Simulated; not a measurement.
# Tl2Al2F8, PBE: a self-consistent calculation at fixed positions

Program: an electronic-structure code (development build), plane waves with its own PAW datasets. The cell is strained, with displaced atoms. It was generated, and needn't be a real material.

## Input

Lengths are in Å, energies in eV and positions fractional. Keys for the starting density, mixing and convergence are left out.

```yaml
crystal:
  lattice:
    - [-0.003939, 5.137876, -0.004377]
    - [5.132053, -0.003939, -0.008256]
    - [2.574339, 2.57242, -6.393655]
  atoms:
    - { symbol: Tl, position: [0.751257, 0.241795, 0.504022] }
    - { symbol: Tl, position: [0.252651, 0.760239, 0.499525] }
    - { symbol: Al, position: [0.998761, 0.998108, 0.006918] }
    - { symbol: Al, position: [0.490094, 0.50911, 0.010436] }
    - { symbol: F, position: [0.219488, 0.277674, 0.999764] }
    - { symbol: F, position: [0.260996, 0.778266, 0.992223] }
    - { symbol: F, position: [0.788452, 0.718929, 0.000856] }
    - { symbol: F, position: [0.718946, 0.219914, 0.994466] }
    - { symbol: F, position: [0.142326, 0.148432, 0.71408] }
    - { symbol: F, position: [0.335382, 0.376984, 0.26661] }
    - { symbol: F, position: [0.866409, 0.865688, 0.272128] }
    - { symbol: F, position: [0.649826, 0.634842, 0.725879] }
kpoints:
  mp_grid: { grid: [4, 4, 3], shift: [0.0, 0.5, 0.5] }
magnetization:
  spin_polarized: false
scf:
  occupations: { method: fermi_dirac }
  lower_state_search: "off"
hamiltonian:
  pseudopotentials: { kind: paw }
  xc: pbe
basis:
  ecutwfc: 420
```

## Result

- Free energy: -30443.2308 eV per cell, -2536.9359 eV per atom (its zero depends on the PAW datasets)
- Energy extrapolated to zero smearing: -30443.2308 eV per cell
- Valence electrons: 88
- k-points at the start of the run: 24
- Spin: not polarised

Electrons near each atom are the smooth valence density's integral over a sphere (radii in Å: Tl 1.40, Al 1.40, F 0.96). The spheres may overlap, only waves up to 11 Å⁻¹ are summed, and the values aren't ionic charges.

| Atom | Electrons |
|---|---|
| Tl 1 | 11.09 |
| Tl 2 | 11.09 |
| Al 3 | 4.97 |
| Al 4 | 4.80 |
| F 5 | 6.82 |
| F 6 | 6.84 |
| F 7 | 6.82 |
| F 8 | 6.80 |
| F 9 | 6.72 |
| F 10 | 6.80 |
| F 11 | 6.78 |
| F 12 | 6.74 |

Long-wave Fourier components of the smooth valence density, as its integral over the cell times exp(-iG·r), in electrons:

| h k l | d, Å | Re | Im |
|---|---|---|---|
| 0 0 1 | 6.387 | 4.51 | 0.46 |
| 1 0 1 | 4.770 | -0.55 | -0.84 |
| 0 1 1 | 4.767 | -0.66 | 0.28 |
| 1 0 0 | 4.764 | 2.25 | -0.79 |
| 0 1 0 | 4.757 | 0.37 | 0.01 |
| 1 -1 0 | 3.634 | 7.98 | 0.29 |
| 1 1 1 | 3.628 | 8.45 | 1.93 |
| 0 1 2 | 3.282 | 0.20 | -0.14 |
| 1 0 2 | 3.281 | 0.00 | -0.09 |
| 1 0 -1 | 3.276 | 1.54 | 0.82 |
| 0 1 -1 | 3.272 | -1.87 | 0.23 |
| 0 0 2 | 3.194 | 16.7 | -1.00 |
| 1 -1 -1 | 3.160 | 9.39 | -0.49 |
| 1 1 2 | 3.159 | 12.5 | 1.11 |

This state isn't known to be the ground state.
